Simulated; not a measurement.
# S4Br4Hg6, a composed functional: a self-consistent calculation at fixed positions

Program: an electronic-structure code (development build), plane waves with its own PAW datasets. The cell is a known structure type with other elements put in, at an estimated volume. It was generated, and needn't be a real material.

## Input

Lengths are in Å, energies in eV and positions fractional. Keys for the starting density, mixing and convergence are left out.

```yaml
crystal:
  lattice:
    - [-4.537923, 4.537923, 4.537923]
    - [4.537923, -4.537923, 4.537923]
    - [4.537923, 4.537923, -4.537923]
  atoms:
    - { symbol: S, position: [0.548, 0.548, 0.548] }
    - { symbol: S, position: [0.5, 0.0, 0.952] }
    - { symbol: S, position: [0.952, 0.5, 0.0] }
    - { symbol: S, position: [0.0, 0.952, 0.5] }
    - { symbol: Br, position: [0.028, 0.028, 0.028] }
    - { symbol: Br, position: [0.5, 0.0, 0.472] }
    - { symbol: Br, position: [0.472, 0.5, 0.0] }
    - { symbol: Br, position: [0.0, 0.472, 0.5] }
    - { symbol: Hg, position: [0.25, 0.555, 0.305] }
    - { symbol: Hg, position: [0.75, 0.945, 0.195] }
    - { symbol: Hg, position: [0.305, 0.25, 0.555] }
    - { symbol: Hg, position: [0.195, 0.75, 0.945] }
    - { symbol: Hg, position: [0.555, 0.305, 0.25] }
    - { symbol: Hg, position: [0.945, 0.195, 0.75] }
kpoints:
  mp_grid: { grid: [3, 3, 3], shift: [0.5, 0.5, 0.5] }
magnetization:
  spin_polarized: false
scf:
  occupations: { method: fermi_dirac }
  lower_state_search: "off"
hamiltonian:
  pseudopotentials: { kind: paw }
  xc: { exchange: { b88: 0.55, rpw86: 0.45 }, correlation: lyp }
basis:
  ecutwfc: 420
```

## Result

- Free energy: -98020.5139 eV per cell, -7001.4653 eV per atom (its zero depends on the PAW datasets)
- Energy extrapolated to zero smearing: -98020.5139 eV per cell
- Valence electrons: 172
- k-points at the start of the run: 4
- Spin: not polarised

Electrons near each atom are the smooth valence density's integral over a sphere (radii in Å: S 1.32, Br 1.40, Hg 1.40). The spheres may overlap, only waves up to 11 Å⁻¹ are summed, and the values aren't ionic charges.

| Atom | Electrons |
|---|---|
| S 1 | 5.23 |
| S 2 | 5.23 |
| S 3 | 5.23 |
| S 4 | 5.23 |
| Br 5 | 6.07 |
| Br 6 | 6.07 |
| Br 7 | 6.07 |
| Br 8 | 6.07 |
| Hg 9 | 18.52 |
| Hg 10 | 18.52 |
| Hg 11 | 18.52 |
| Hg 12 | 18.52 |
| Hg 13 | 18.52 |
| Hg 14 | 18.52 |

Long-wave Fourier components of the smooth valence density, as the integral over the cell of the density times exp(-iG·r), in electrons:

| h k l | d, Å | Re | Im |
|---|---|---|---|
| 0 0 1 | 6.418 | 0.00 | -20.4 |
| 0 1 0 | 6.418 | 0.00 | -20.4 |
| 0 1 -1 | 6.418 | 0.00 | 20.4 |
| 1 0 0 | 6.418 | 0.00 | -20.4 |
| 1 0 -1 | 6.418 | 0.00 | -20.4 |
| 1 -1 0 | 6.418 | 0.00 | 20.4 |
| 1 1 -1 | 4.538 | -21.6 | 0.00 |
| 1 -1 1 | 4.538 | -21.6 | 0.00 |
| 1 -1 -1 | 4.538 | -21.6 | 0.00 |
| 0 1 1 | 3.705 | 17.4 | 33.6 |
| 0 1 -2 | 3.705 | 17.4 | 33.6 |
| 0 2 -1 | 3.705 | -17.4 | 33.6 |
| 1 0 1 | 3.705 | 17.4 | 33.6 |
| 1 0 -2 | 3.705 | -17.4 | -33.6 |

This state isn't known to be the ground state.
